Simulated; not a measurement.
# Ca2Tl4P4, PBE with spin-orbit coupling: a self-consistent calculation at fixed positions

Program: an electronic-structure code (development build), plane waves with its own PAW datasets. The cell is a known structure type with other elements put in, at an estimated volume. It was generated, and needn't be a real material.

## Input

Lengths are in Å, energies in eV and positions fractional. Keys for the starting density, mixing and convergence are left out.

```yaml
crystal:
  lattice:
    - [2.073553, 3.591496, 0.0]
    - [-2.073553, 3.591496, 0.0]
    - [0.0, 0.0, 17.949487]
  atoms:
    - { symbol: Ca, position: [0.0, 0.0, 0.5] }
    - { symbol: Ca, position: [0.0, 0.0, 0.0] }
    - { symbol: Tl, position: [0.6667, 0.6666, 0.32934] }
    - { symbol: Tl, position: [0.3334, 0.3333, 0.82934] }
    - { symbol: Tl, position: [0.6667, 0.6666, 0.17066] }
    - { symbol: Tl, position: [0.3333, 0.3333, 0.67066] }
    - { symbol: P, position: [0.3333, 0.3334, 0.39679] }
    - { symbol: P, position: [0.6666, 0.6667, 0.89679] }
    - { symbol: P, position: [0.3333, 0.3334, 0.10321] }
    - { symbol: P, position: [0.6667, 0.6667, 0.60321] }
kpoints:
  mp_grid: { grid: [5, 5, 1], shift: [0.0, 0.0, 0.0] }
magnetization:
  noncollinear: true
  spin_orbit: true
scf:
  occupations: { method: fermi_dirac }
hamiltonian:
  pseudopotentials: { kind: paw_fr }
  xc: pbe
basis:
  ecutwfc: 420
```

## Result

- Free energy: -52579.7450 eV per cell, -5257.9745 eV per atom (its zero depends on the PAW datasets)
- Energy extrapolated to zero smearing: -52579.7281 eV per cell
- Valence electrons: 92
- k-points at the start of the run: 9
- Spin: spinor wavefunctions, with every site's spin moment under 0.01 μB

Electrons near each atom are the smooth valence density's integral over a sphere (radii in Å: Ca 1.40, Tl 1.40, P 1.39). The spheres may overlap, only waves up to 11 Å⁻¹ are summed, and the values aren't ionic charges.

| Atom | Electrons |
|---|---|
| Ca 1 | 8.39 |
| Ca 2 | 8.39 |
| Tl 3 | 11.34 |
| Tl 4 | 11.34 |
| Tl 5 | 11.34 |
| Tl 6 | 11.34 |
| P 7 | 4.45 |
| P 8 | 4.45 |
| P 9 | 4.45 |
| P 10 | 4.45 |

Long-wave Fourier components of the smooth valence density, as its integral over the cell times exp(-iG·r), in electrons:

| h k l | d, Å | Re | Im |
|---|---|---|---|
| 0 0 2 | 8.975 | -2.87 | 0.00 |
| 0 0 4 | 4.487 | -12.0 | 0.00 |
| 0 1 0 | 3.591 | -8.75 | 0.00 |
| 1 0 0 | 3.591 | -8.74 | 0.00 |
| 1 1 0 | 3.591 | -8.74 | 0.00 |
| 0 1 1 | 3.522 | 19.4 | 0.01 |
| 0 1 -1 | 3.522 | -19.4 | -0.01 |
| 1 0 1 | 3.522 | 19.4 | 0.00 |
| 1 0 -1 | 3.522 | -19.4 | 0.01 |
| 1 1 1 | 3.522 | -19.4 | 0.00 |
| 1 1 -1 | 3.522 | 19.4 | 0.01 |
| 0 1 2 | 3.334 | 19.2 | 0.00 |
| 0 1 -2 | 3.334 | 19.2 | 0.00 |
| 1 0 2 | 3.334 | 19.2 | -0.01 |

This state isn't known to be the ground state.
